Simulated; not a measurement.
# NiGa17N18, r2SCAN: a self-consistent calculation at fixed positions

Program: an electronic-structure code (development build), plane waves with its own PAW datasets. The cell is a crystal's, with a point defect. It was generated, and needn't be a real material.

## Input

Lengths are in Å, energies in eV and positions fractional. Keys for the starting density, mixing and convergence are left out.

```yaml
crystal:
  lattice:
    - [9.55228753, 0.0, 0.0]
    - [-4.77614376, 8.27252366, 0.0]
    - [0.0, 0.0, 5.14231479]
  atoms:
    - { symbol: Ni, position: [0.111111111, 0.888888889, 0.0], spin: 3.0 }
    - { symbol: Ga, position: [0.111111111, 0.222222222, 0.0] }
    - { symbol: Ga, position: [0.111111111, 0.555555556, 0.0] }
    - { symbol: Ga, position: [0.444444444, 0.888888889, 0.0] }
    - { symbol: Ga, position: [0.444444444, 0.222222222, 0.0] }
    - { symbol: Ga, position: [0.444444444, 0.555555556, 0.0] }
    - { symbol: Ga, position: [0.777777778, 0.888888889, 0.0] }
    - { symbol: Ga, position: [0.777777778, 0.222222222, 0.0] }
    - { symbol: Ga, position: [0.777777778, 0.555555556, 0.0] }
    - { symbol: Ga, position: [0.222222222, 0.777777778, 0.5] }
    - { symbol: Ga, position: [0.222222222, 0.111111111, 0.5] }
    - { symbol: Ga, position: [0.222222222, 0.444444444, 0.5] }
    - { symbol: Ga, position: [0.555555556, 0.777777778, 0.5] }
    - { symbol: Ga, position: [0.555555556, 0.111111111, 0.5] }
    - { symbol: Ga, position: [0.555555556, 0.444444444, 0.5] }
    - { symbol: Ga, position: [0.888888889, 0.777777778, 0.5] }
    - { symbol: Ga, position: [0.888888889, 0.111111111, 0.5] }
    - { symbol: Ga, position: [0.888888889, 0.444444444, 0.5] }
    - { symbol: "N", position: [0.111111111, 0.888888889, 0.371705507] }
    - { symbol: "N", position: [0.111111111, 0.222222222, 0.379] }
    - { symbol: "N", position: [0.111111111, 0.555555556, 0.379] }
    - { symbol: "N", position: [0.444444444, 0.888888889, 0.379] }
    - { symbol: "N", position: [0.444444444, 0.222222222, 0.379] }
    - { symbol: "N", position: [0.444444444, 0.555555556, 0.379] }
    - { symbol: "N", position: [0.777777778, 0.888888889, 0.379] }
    - { symbol: "N", position: [0.777777778, 0.222222222, 0.379] }
    - { symbol: "N", position: [0.777777778, 0.555555556, 0.379] }
    - { symbol: "N", position: [0.220074719, 0.779925281, 0.881338631] }
    - { symbol: "N", position: [0.220074719, 0.106816105, 0.881338631] }
    - { symbol: "N", position: [0.222222222, 0.444444444, 0.879] }
    - { symbol: "N", position: [0.555555556, 0.777777778, 0.879] }
    - { symbol: "N", position: [0.555555556, 0.111111111, 0.879] }
    - { symbol: "N", position: [0.555555556, 0.444444444, 0.879] }
    - { symbol: "N", position: [0.893183895, 0.779925281, 0.881338631] }
    - { symbol: "N", position: [0.888888889, 0.111111111, 0.879] }
    - { symbol: "N", position: [0.888888889, 0.444444444, 0.879] }
kpoints:
  mp_grid: { grid: [2, 2, 4], shift: [0.0, 0.0, 0.5] }
magnetization:
  spin_polarized: true
scf:
  occupations: { method: fermi_dirac, width: 0.0169 }
hamiltonian:
  pseudopotentials: { kind: paw }
  xc: r2scan
basis:
  ecutwfc: 500
```

## Result

- Free energy: -77226.9349 eV per cell, -2145.1926 eV per atom (its zero depends on the PAW datasets)
- Energy extrapolated to zero smearing: -77226.9349 eV per cell
- Valence electrons: 329
- k-points at the start of the run: 4
- Spin: collinear

Electrons near each atom are the smooth valence density's integral over a sphere (radii in Å: Ni 1.38, Ga 1.40, N 1.02). The spheres may overlap, only waves up to 11 Å⁻¹ are summed, and the values aren't ionic charges. The spin moments are the program's own, from other spheres that don't overlap.

| Atom | Electrons | Spin moment, μB |
|---|---|---|
| Ni 1 | 18.34 | 1.72 |
| Ga 2 | 12.99 | 0.00 |
| Ga 3 | 12.99 | 0.00 |
| Ga 4 | 12.99 | 0.00 |
| Ga 5 | 12.99 | 0.00 |
| Ga 6 | 13.01 | 0.00 |
| Ga 7 | 12.99 | 0.00 |
| Ga 8 | 13.01 | 0.00 |
| Ga 9 | 12.99 | 0.00 |
| Ga 10 | 12.97 | 0.00 |
| Ga 11 | 12.97 | 0.00 |
| Ga 12 | 13.01 | 0.00 |
| Ga 13 | 13.01 | 0.00 |
| Ga 14 | 13.01 | 0.00 |
| Ga 15 | 13.01 | 0.00 |
| Ga 16 | 12.97 | 0.00 |
| Ga 17 | 13.01 | 0.00 |
| Ga 18 | 13.01 | 0.00 |
| N 19 | 5.01 | 0.18 |
| N 20 | 5.05 | 0.01 |
| N 21 | 5.05 | 0.01 |
| N 22 | 5.05 | 0.01 |
| N 23 | 5.05 | 0.01 |
| N 24 | 5.05 | 0.00 |
| N 25 | 5.05 | 0.01 |
| N 26 | 5.05 | 0.00 |
| N 27 | 5.05 | 0.01 |
| N 28 | 5.01 | 0.19 |
| N 29 | 5.01 | 0.19 |
| N 30 | 5.05 | 0.02 |
| N 31 | 5.05 | 0.02 |
| N 32 | 5.05 | 0.00 |
| N 33 | 5.05 | 0.02 |
| N 34 | 5.01 | 0.19 |
| N 35 | 5.05 | 0.00 |
| N 36 | 5.05 | 0.00 |

Long-wave Fourier components of the smooth valence density, as its integral over the cell times exp(-iG·r), in electrons:

| h k l | d, Å | Re | Im |
|---|---|---|---|
| 0 1 0 | 8.273 | 4.03 | 3.27 |
| 1 0 0 | 8.273 | 4.03 | -3.27 |
| 1 -1 0 | 8.273 | 0.82 | -5.13 |
| 0 0 1 | 5.142 | 5.13 | -0.32 |
| 1 1 0 | 4.776 | 5.15 | 0.00 |
| 1 -2 0 | 4.776 | -2.58 | -4.47 |
| 2 -1 0 | 4.776 | -2.58 | -4.47 |
| 0 1 1 | 4.367 | 4.08 | 3.24 |
| 0 1 -1 | 4.367 | 3.85 | 3.30 |
| 1 0 1 | 4.367 | 3.85 | -3.30 |
| 1 0 -1 | 4.367 | 4.08 | -3.24 |
| 1 -1 1 | 4.367 | 0.77 | -5.15 |
| 1 -1 -1 | 4.367 | 0.93 | -4.98 |
| 0 2 0 | 4.136 | 1.15 | 4.92 |

This state isn't known to be the ground state.
